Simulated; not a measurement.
# Sm4As4Te4, PBE: a self-consistent calculation at fixed positions

Program: an electronic-structure code (development build), plane waves with its own PAW datasets. The cell is strained, with displaced atoms. It was generated, and needn't be a real material.

## Input

Lengths are in Å, energies in eV and positions fractional. Keys for the starting density, mixing and convergence are left out.

```yaml
crystal:
  lattice:
    - [7.520121, 0.008741, -0.05769]
    - [0.004684, 4.004679, 0.020781]
    - [-0.07566, 0.050861, 10.057075]
  atoms:
    - { symbol: Sm, position: [0.262651, 0.209123, 0.35795] }
    - { symbol: Sm, position: [0.271687, 0.727157, 0.846973] }
    - { symbol: Sm, position: [0.710796, 0.240543, 0.152951] }
    - { symbol: Sm, position: [0.762976, 0.714744, 0.661027] }
    - { symbol: As, position: [0.125559, 0.221057, 0.031606] }
    - { symbol: As, position: [0.398999, 0.756423, 0.536467] }
    - { symbol: As, position: [0.592815, 0.198817, 0.458045] }
    - { symbol: As, position: [0.909984, 0.765211, 0.934051] }
    - { symbol: Te, position: [0.10583, 0.203989, 0.660317] }
    - { symbol: Te, position: [0.427704, 0.712106, 0.155461] }
    - { symbol: Te, position: [0.606785, 0.285658, 0.858508] }
    - { symbol: Te, position: [0.912025, 0.739994, 0.347796] }
kpoints:
  mp_grid: { grid: [3, 5, 2], shift: [0.0, 0.5, 0.5] }
magnetization:
  spin_polarized: false
scf:
  occupations: { method: cold, width: 0.0275 }
  lower_state_search: "off"
hamiltonian:
  pseudopotentials: { kind: paw }
  xc: pbe
basis:
  ecutwfc: 420
```

## Result

- Free energy: -80315.0695 eV per cell, -6692.9225 eV per atom (its zero depends on the PAW datasets)
- Energy extrapolated to zero smearing: -80315.0718 eV per cell
- Valence electrons: 188
- k-points at the start of the run: 15
- Spin: not polarised

Electrons near each atom are the smooth valence density's integral over a sphere (radii in Å: Sm 1.40, As 1.40, Te 1.40). The spheres may overlap, only waves up to 11 Å⁻¹ are summed, and the values aren't ionic charges.

| Atom | Electrons |
|---|---|
| Sm 1 | 13.82 |
| Sm 2 | 13.79 |
| Sm 3 | 13.75 |
| Sm 4 | 13.74 |
| As 5 | 13.93 |
| As 6 | 14.14 |
| As 7 | 14.13 |
| As 8 | 13.97 |
| Te 9 | 14.21 |
| Te 10 | 14.28 |
| Te 11 | 14.25 |
| Te 12 | 14.15 |

Long-wave Fourier components of the smooth valence density, as its integral over the cell times exp(-iG·r), in electrons:

| h k l | d, Å | Re | Im |
|---|---|---|---|
| 0 0 1 | 10.056 | 0.37 | 3.14 |
| 1 0 0 | 7.519 | -7.24 | -2.00 |
| 1 0 -1 | 6.066 | 11.6 | -6.17 |
| 1 0 1 | 5.979 | 12.1 | 8.89 |
| 0 0 2 | 5.028 | 8.85 | 7.42 |
| 1 0 -2 | 4.209 | -5.65 | -9.91 |
| 1 0 2 | 4.151 | -0.26 | -0.37 |
| 0 1 0 | 4.005 | 4.17 | 1.17 |
| 2 0 0 | 3.760 | -10.1 | -2.44 |
| 0 1 1 | 3.734 | -16.3 | -4.88 |
| 0 1 -1 | 3.707 | 3.90 | 1.22 |
| 2 0 -1 | 3.539 | -15.6 | -1.87 |
| 1 1 0 | 3.538 | 2.59 | -0.49 |
| 1 -1 0 | 3.531 | 6.74 | -8.62 |

This state isn't known to be the ground state.
